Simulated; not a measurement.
# O4C2, r2SCAN: a self-consistent calculation at fixed positions

Program: an electronic-structure code (development build), plane waves with its own PAW datasets. The cell is a crystal's, with a point defect. It was generated, and needn't be a real material.

## Input

Lengths are in Å, energies in eV and positions fractional. Keys for the starting density, mixing and convergence are left out.

```yaml
crystal:
  lattice:
    - [3.546034, -0.008561, 0.09254]
    - [-0.008561, 3.611219, -0.018738]
    - [0.108021, -0.021873, 4.079702]
  atoms:
    - { symbol: O, position: [0.010829, 0.998529, 0.004063] }
    - { symbol: C, position: [0.495648, 0.500813, 0.497247] }
    - { symbol: O, position: [0.240286, 0.233095, 0.993611] }
    - { symbol: O, position: [0.277838, 0.734885, 0.501752] }
    - { symbol: O, position: [0.7769, 0.762685, 0.997991] }
    - { symbol: C, position: [0.73474, 0.266483, 0.498478] }
kpoints:
  mp_grid: { grid: [5, 5, 5], shift: [0.0, 0.0, 0.5] }
magnetization:
  spin_polarized: false
scf:
  occupations: { method: fermi_dirac, width: 0.0679 }
  lower_state_search: "off"
hamiltonian:
  pseudopotentials: { kind: paw }
  xc: r2scan
basis:
  ecutwfc: 500
```

## Result

- Free energy: -2756.3641 eV per cell, -459.3940 eV per atom (its zero depends on the PAW datasets)
- Energy extrapolated to zero smearing: -2756.3410 eV per cell
- Valence electrons: 32
- k-points at the start of the run: 63
- Spin: not polarised

Electrons near each atom are the smooth valence density's integral over a sphere (radii in Å: O 0.95, C 1.06). The spheres may overlap, only waves up to 11 Å⁻¹ are summed, and the values aren't ionic charges.

| Atom | Electrons |
|---|---|
| O 1 | 6.70 |
| C 2 | 5.67 |
| O 3 | 6.07 |
| O 4 | 6.06 |
| O 5 | 6.02 |
| C 6 | 4.24 |

Long-wave Fourier components of the smooth valence density, as its integral over the cell times exp(-iG·r), in electrons:

| h k l | d, Å | Re | Im |
|---|---|---|---|
| 0 0 1 | 4.075 | 3.63 | 0.11 |
| 0 1 0 | 3.611 | 2.11 | 2.03 |
| 1 0 0 | 3.542 | 1.95 | -2.33 |
| 1 0 1 | 2.746 | 7.67 | 1.61 |
| 0 1 -1 | 2.717 | 6.93 | -1.84 |
| 0 1 1 | 2.689 | 6.96 | -1.97 |
| 1 0 -1 | 2.607 | 7.02 | 1.71 |
| 1 -1 0 | 2.534 | 7.20 | -0.11 |
| 1 1 0 | 2.523 | 3.74 | -0.19 |
| 1 -1 1 | 2.197 | 12.7 | -1.25 |
| 1 1 1 | 2.175 | -9.63 | 0.07 |
| 1 1 -1 | 2.117 | -9.32 | 0.60 |
| 1 -1 -1 | 2.110 | 12.1 | -1.26 |
| 0 0 2 | 2.038 | 14.4 | 0.13 |

This state isn't known to be the ground state.
